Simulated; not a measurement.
# TmC2, HSE06: a self-consistent calculation at fixed positions

Program: an electronic-structure code (development build), plane waves with its own PAW datasets. The cell is a known structure type with other elements put in, at an estimated volume. It was generated, and needn't be a real material.

## Input

Lengths are in Å, energies in eV and positions fractional. Keys for the starting density, mixing and convergence are left out.

```yaml
crystal:
  lattice:
    - [0.0, 2.561166, 2.561166]
    - [2.561166, 0.0, 2.561166]
    - [2.561166, 2.561166, 0.0]
  atoms:
    - { symbol: Tm, position: [0.0, 0.0, 0.0] }
    - { symbol: C, position: [0.25, 0.25, 0.25] }
    - { symbol: C, position: [0.75, 0.75, 0.75] }
kpoints:
  mp_grid: { grid: [4, 4, 4], shift: [0, 0, 0] }
magnetization:
  spin_polarized: false
scf:
  occupations: { method: fermi_dirac }
hamiltonian:
  pseudopotentials: { kind: paw }
  xc: hse06
basis:
  ecutwfc: 420
```

## Result

The hybrid ran on the mesh above. Its free energy and density were then corrected to a 6×6×6 mesh, by adding the change that a PBE run showed between the two meshes.

- Free energy: -13403.8973 eV per cell, -4467.9658 eV per atom (its zero depends on the PAW datasets)
- Valence electrons: 31
- k-points at the start of the run: 8
- Spin: not polarised

Electrons near each atom are the smooth valence density's integral over a sphere (radii in Å: Tm 1.40, C 1.06). The spheres may overlap, only waves up to 11 Å⁻¹ are summed, and the values aren't ionic charges.

| Atom | Electrons |
|---|---|
| Tm 1 | 21.72 |
| C 2 | 3.59 |
| C 3 | 3.59 |

Long-wave Fourier components of the smooth valence density, as its integral over the cell times exp(-iG·r), in electrons:

| h k l | d, Å | Re | Im |
|---|---|---|---|
| 0 0 1 | 2.957 | 15.6 | 0.00 |
| 0 1 0 | 2.957 | 15.6 | 0.00 |
| 1 0 0 | 2.957 | 15.6 | 0.00 |
| 1 1 1 | 2.957 | 15.6 | 0.00 |
| 0 1 1 | 2.561 | 10.4 | 0.00 |
| 1 0 1 | 2.561 | 10.4 | 0.00 |
| 1 1 0 | 2.561 | 10.4 | 0.00 |
| 0 1 -1 | 1.811 | 12.0 | 0.00 |
| 1 0 -1 | 1.811 | 12.0 | 0.00 |
| 1 1 2 | 1.811 | 12.0 | 0.00 |
| 1 2 1 | 1.811 | 12.0 | 0.00 |
| 1 -1 0 | 1.811 | 12.0 | 0.00 |
| 2 1 1 | 1.811 | 12.0 | 0.00 |
| 0 1 2 | 1.544 | 8.34 | 0.00 |

A later search on this cell and these settings reached a state 156 meV per atom lower, so the state above isn't the ground state.
